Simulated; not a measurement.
# Li16Cl15O, r2SCAN: a self-consistent calculation at fixed positions

Program: an electronic-structure code (development build), plane waves with its own PAW datasets. The cell is a crystal's, with a point defect. It was generated, and needn't be a real material.

## Input

Lengths are in Å, energies in eV and positions fractional. Keys for the starting density, mixing and convergence are left out.

```yaml
crystal:
  lattice:
    - [-5.18185443, 5.18185443, 5.18185443]
    - [5.18185443, -5.18185443, 5.18185443]
    - [5.18185443, 5.18185443, -5.18185443]
  atoms:
    - { symbol: Li, position: [0.998608439, 0.998608439, 0.0] }
    - { symbol: Li, position: [0.998608439, 0.25, 0.748608439] }
    - { symbol: Li, position: [0.0, 0.5, 0.5] }
    - { symbol: Li, position: [0.0, 0.75, 0.25] }
    - { symbol: Li, position: [0.25, 0.998608439, 0.748608439] }
    - { symbol: Li, position: [0.25, 0.25, 0.5] }
    - { symbol: Li, position: [0.25, 0.501391561, 0.251391561] }
    - { symbol: Li, position: [0.25, 0.75, 0.0] }
    - { symbol: Li, position: [0.5, 0.0, 0.5] }
    - { symbol: Li, position: [0.501391561, 0.25, 0.251391561] }
    - { symbol: Li, position: [0.501391561, 0.501391561, 0.0] }
    - { symbol: Li, position: [0.5, 0.75, 0.75] }
    - { symbol: Li, position: [0.75, 0.0, 0.25] }
    - { symbol: Li, position: [0.75, 0.25, 0.0] }
    - { symbol: Li, position: [0.75, 0.5, 0.75] }
    - { symbol: Li, position: [0.75, 0.75, 0.5] }
    - { symbol: Cl, position: [0.5, 0.5, 0.5] }
    - { symbol: Cl, position: [0.5, 0.75, 0.25] }
    - { symbol: Cl, position: [0.5, 0.0, 0.0] }
    - { symbol: Cl, position: [0.5, 0.25, 0.75] }
    - { symbol: Cl, position: [0.75, 0.5, 0.25] }
    - { symbol: Cl, position: [0.75, 0.75, 0.0] }
    - { symbol: Cl, position: [0.75, 0.0, 0.75] }
    - { symbol: Cl, position: [0.75, 0.25, 0.5] }
    - { symbol: Cl, position: [0.0, 0.5, 0.0] }
    - { symbol: Cl, position: [0.0, 0.75, 0.75] }
    - { symbol: Cl, position: [0.0, 0.0, 0.5] }
    - { symbol: Cl, position: [0.0, 0.25, 0.25] }
    - { symbol: Cl, position: [0.25, 0.5, 0.75] }
    - { symbol: Cl, position: [0.25, 0.75, 0.5] }
    - { symbol: Cl, position: [0.25, 0.0, 0.25] }
    - { symbol: O, position: [0.25, 0.25, 0.0], spin: 1.0 }
kpoints:
  mp_grid: { grid: [3, 3, 3], shift: [0.0, 0.0, 0.0] }
magnetization:
  spin_polarized: true
scf:
  occupations: { method: gaussian, width: 0.0243 }
hamiltonian:
  pseudopotentials: { kind: paw }
  xc: r2scan
basis:
  ecutwfc: 500
```

## Result

- Free energy: -20164.0143 eV per cell, -630.1254 eV per atom (its zero depends on the PAW datasets)
- Energy extrapolated to zero smearing: -20164.0143 eV per cell
- Valence electrons: 159
- k-points at the start of the run: 14 (the crystal's symmetry wasn't imposed)
- Spin: collinear
- Total spin moment of the cell: about 1.0 μB

Electrons near each atom are the smooth valence density's integral over a sphere (radii in Å: Li 1.40, Cl 1.28, O 0.95). The spheres may overlap, only waves up to 11 Å⁻¹ are summed, and the values aren't ionic charges. The spin moments are the program's own, from other spheres that don't overlap.

| Atom | Electrons | Spin moment, μB |
|---|---|---|
| Li 1 | 2.52 | 0.01 |
| Li 2 | 2.53 | 0.00 |
| Li 3 | 2.58 | 0.00 |
| Li 4 | 2.58 | 0.00 |
| Li 5 | 2.53 | 0.00 |
| Li 6 | 2.58 | 0.00 |
| Li 7 | 2.53 | 0.00 |
| Li 8 | 2.58 | 0.00 |
| Li 9 | 2.58 | 0.00 |
| Li 10 | 2.53 | 0.00 |
| Li 11 | 2.52 | 0.01 |
| Li 12 | 2.58 | 0.00 |
| Li 13 | 2.58 | 0.00 |
| Li 14 | 2.58 | 0.00 |
| Li 15 | 2.58 | 0.00 |
| Li 16 | 2.58 | 0.00 |
| Cl 17 | 6.28 | 0.00 |
| Cl 18 | 6.27 | 0.00 |
| Cl 19 | 6.28 | 0.00 |
| Cl 20 | 6.27 | 0.00 |
| Cl 21 | 6.27 | 0.00 |
| Cl 22 | 6.28 | 0.00 |
| Cl 23 | 6.27 | 0.00 |
| Cl 24 | 6.28 | 0.00 |
| Cl 25 | 6.28 | 0.00 |
| Cl 26 | 6.27 | 0.00 |
| Cl 27 | 6.28 | 0.00 |
| Cl 28 | 6.27 | 0.00 |
| Cl 29 | 6.27 | 0.00 |
| Cl 30 | 6.28 | 0.00 |
| Cl 31 | 6.27 | 0.00 |
| O 32 | 5.35 | 0.91 |

Long-wave Fourier components of the smooth valence density, as its integral over the cell times exp(-iG·r), in electrons:

| h k l | d, Å | Re | Im |
|---|---|---|---|
| 0 0 1 | 7.328 | -0.60 | 0.00 |
| 0 1 0 | 7.328 | 0.00 | 0.57 |
| 0 1 -1 | 7.328 | 0.00 | 0.57 |
| 1 0 0 | 7.328 | 0.00 | 0.57 |
| 1 0 -1 | 7.328 | 0.00 | 0.57 |
| 1 -1 0 | 7.328 | -0.60 | 0.00 |
| 1 1 -1 | 5.182 | -0.02 | 0.00 |
| 1 -1 1 | 5.182 | -0.16 | 0.00 |
| 1 -1 -1 | 5.182 | -0.16 | 0.00 |
| 0 1 1 | 4.231 | 0.00 | -0.13 |
| 0 1 -2 | 4.231 | 0.00 | -0.13 |
| 0 2 -1 | 4.231 | -0.24 | 0.00 |
| 1 0 1 | 4.231 | 0.00 | -0.13 |
| 1 0 -2 | 4.231 | 0.00 | -0.13 |

This state isn't known to be the ground state.
